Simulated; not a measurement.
# Ca4Cd2Sb4, PBE: a self-consistent calculation at fixed positions

Program: an electronic-structure code (development build), plane waves with its own PAW datasets. The cell is a known structure type with other elements put in, at an estimated volume. It was generated, and needn't be a real material.

## Input

Lengths are in Å, energies in eV and positions fractional. Keys for the starting density, mixing and convergence are left out.

```yaml
crystal:
  lattice:
    - [4.50176, 0.0, 0.0]
    - [2.25088, -8.607767, 0.0]
    - [0.0, 0.0, -7.448665]
  atoms:
    - { symbol: Ca, position: [0.30024, 0.39952, 0.4339] }
    - { symbol: Ca, position: [0.69976, 0.60048, 0.9339] }
    - { symbol: Ca, position: [0.46813, 0.06374, 0.77097] }
    - { symbol: Ca, position: [0.53187, 0.93626, 0.27097] }
    - { symbol: Cd, position: [0.09918, 0.80164, 0.60716] }
    - { symbol: Cd, position: [0.90082, 0.19836, 0.10716] }
    - { symbol: Sb, position: [0.06407, 0.87186, 0.98353] }
    - { symbol: Sb, position: [0.93593, 0.12814, 0.48353] }
    - { symbol: Sb, position: [0.32003, 0.35994, 0.99999] }
    - { symbol: Sb, position: [0.67997, 0.64006, 0.49999] }
kpoints:
  mp_grid: { grid: [4, 2, 3], shift: [0.0, 0.0, 0.0] }
magnetization:
  spin_polarized: false
scf:
  occupations: { method: methfessel_paxton, width: 0.2412 }
  lower_state_search: "off"
hamiltonian:
  pseudopotentials: { kind: paw }
  xc: pbe
basis:
  ecutwfc: 420
```

## Result

- Free energy: -49721.9950 eV per cell, -4972.1995 eV per atom (its zero depends on the PAW datasets)
- Energy extrapolated to zero smearing: -49721.9959 eV per cell
- Valence electrons: 140
- k-points at the start of the run: 12
- Spin: not polarised

Electrons near each atom are the smooth valence density's integral over a sphere (radii in Å: Ca 1.40, Cd 1.40, Sb 1.40). The spheres may overlap, only waves up to 11 Å⁻¹ are summed, and the values aren't ionic charges.

| Atom | Electrons |
|---|---|
| Ca 1 | 8.40 |
| Ca 2 | 8.40 |
| Ca 3 | 8.47 |
| Ca 4 | 8.47 |
| Cd 5 | 18.83 |
| Cd 6 | 18.83 |
| Sb 7 | 13.26 |
| Sb 8 | 13.26 |
| Sb 9 | 13.28 |
| Sb 10 | 13.28 |

Long-wave Fourier components of the smooth valence density, as the integral over the cell of the density times exp(-iG·r), in electrons:

| h k l | d, Å | Re | Im |
|---|---|---|---|
| 0 1 0 | 8.608 | 15.7 | 0.00 |
| 0 1 1 | 5.633 | -20.2 | -19.6 |
| 0 1 -1 | 5.633 | 20.2 | -19.6 |
| 1 0 0 | 4.355 | 19.2 | 0.00 |
| 1 1 0 | 4.355 | 19.2 | 0.00 |
| 0 2 0 | 4.304 | -16.8 | 0.00 |
| 1 0 1 | 3.760 | 9.49 | -2.36 |
| 1 0 -1 | 3.760 | -9.49 | -2.36 |
| 1 1 1 | 3.760 | -9.49 | 2.36 |
| 1 1 -1 | 3.760 | 9.49 | 2.36 |
| 0 2 1 | 3.727 | 0.73 | 14.5 |
| 0 2 -1 | 3.727 | -0.73 | 14.5 |
| 0 0 2 | 3.724 | 44.4 | -12.3 |
| 1 2 0 | 3.542 | 17.9 | 0.00 |

This state isn't known to be the ground state.
